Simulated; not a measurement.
# Hg4Be2, a composed functional: a self-consistent calculation at fixed positions

Program: an electronic-structure code (development build), plane waves with its own PAW datasets. The cell is a known structure type with other elements put in, then strained and with its atoms displaced. It was generated, and needn't be a real material.

## Input

Lengths are in Å, energies in eV and positions fractional. Keys for the starting density, mixing and convergence are left out.

```yaml
crystal:
  lattice:
    - [0.026064, 0.008477, 5.166294]
    - [5.019253, 0.021066, 0.026187]
    - [2.516274, 4.939946, -2.562098]
  atoms:
    - { symbol: Hg, position: [0.115778, 0.101979, 0.232411] }
    - { symbol: Hg, position: [0.888705, 0.912, 0.76092] }
    - { symbol: Hg, position: [0.36151, 0.333999, 0.7716] }
    - { symbol: Hg, position: [0.632162, 0.670814, 0.234126] }
    - { symbol: Be, position: [0.220625, 0.003068, 0.972217] }
    - { symbol: Be, position: [0.74195, 0.017636, 0.997245] }
kpoints:
  mp_grid: { grid: [4, 4, 4], shift: [0.5, 0.5, 0.0] }
magnetization:
  spin_polarized: false
scf:
  occupations: { method: fermi_dirac }
  lower_state_search: "off"
hamiltonian:
  pseudopotentials: { kind: paw }
  xc: { exchange: r2scan, correlation: pbe }
basis:
  ecutwfc: 500
```

## Result

- Free energy: -55482.9661 eV per cell, -9247.1610 eV per atom (its zero depends on the PAW datasets)
- Energy extrapolated to zero smearing: -55482.9258 eV per cell
- Valence electrons: 84
- k-points at the start of the run: 32
- Spin: not polarised

Electrons near each atom are the smooth valence density's integral over a sphere (radii in Å: Hg 1.40, Be 1.31). The spheres may overlap, only waves up to 11 Å⁻¹ are summed, and the values aren't ionic charges.

| Atom | Electrons |
|---|---|
| Hg 1 | 18.77 |
| Hg 2 | 18.85 |
| Hg 3 | 18.83 |
| Hg 4 | 18.75 |
| Be 5 | 4.12 |
| Be 6 | 3.60 |

Long-wave Fourier components of the smooth valence density, as its integral over the cell times exp(-iG·r), in electrons:

| h k l | d, Å | Re | Im |
|---|---|---|---|
| 0 0 1 | 4.934 | 9.51 | 0.23 |
| 1 0 0 | 4.583 | 3.28 | -0.75 |
| 1 0 -1 | 4.571 | -3.39 | -1.81 |
| 0 1 1 | 4.488 | 12.7 | -0.41 |
| 0 1 0 | 4.459 | 13.1 | -1.08 |
| 1 1 0 | 3.618 | -1.89 | -0.49 |
| 1 -1 -1 | 3.582 | 3.14 | -0.07 |
| 1 1 1 | 2.929 | -46.5 | 1.22 |
| 1 1 -1 | 2.906 | 45.6 | -1.41 |
| 1 -1 -2 | 2.903 | -47.4 | -1.44 |
| 1 -1 0 | 2.893 | 47.6 | 1.50 |
| 1 0 1 | 2.779 | 2.16 | -0.03 |
| 1 0 -2 | 2.770 | -3.85 | 1.41 |
| 0 1 2 | 2.761 | -4.65 | -0.63 |

This state isn't known to be the ground state.
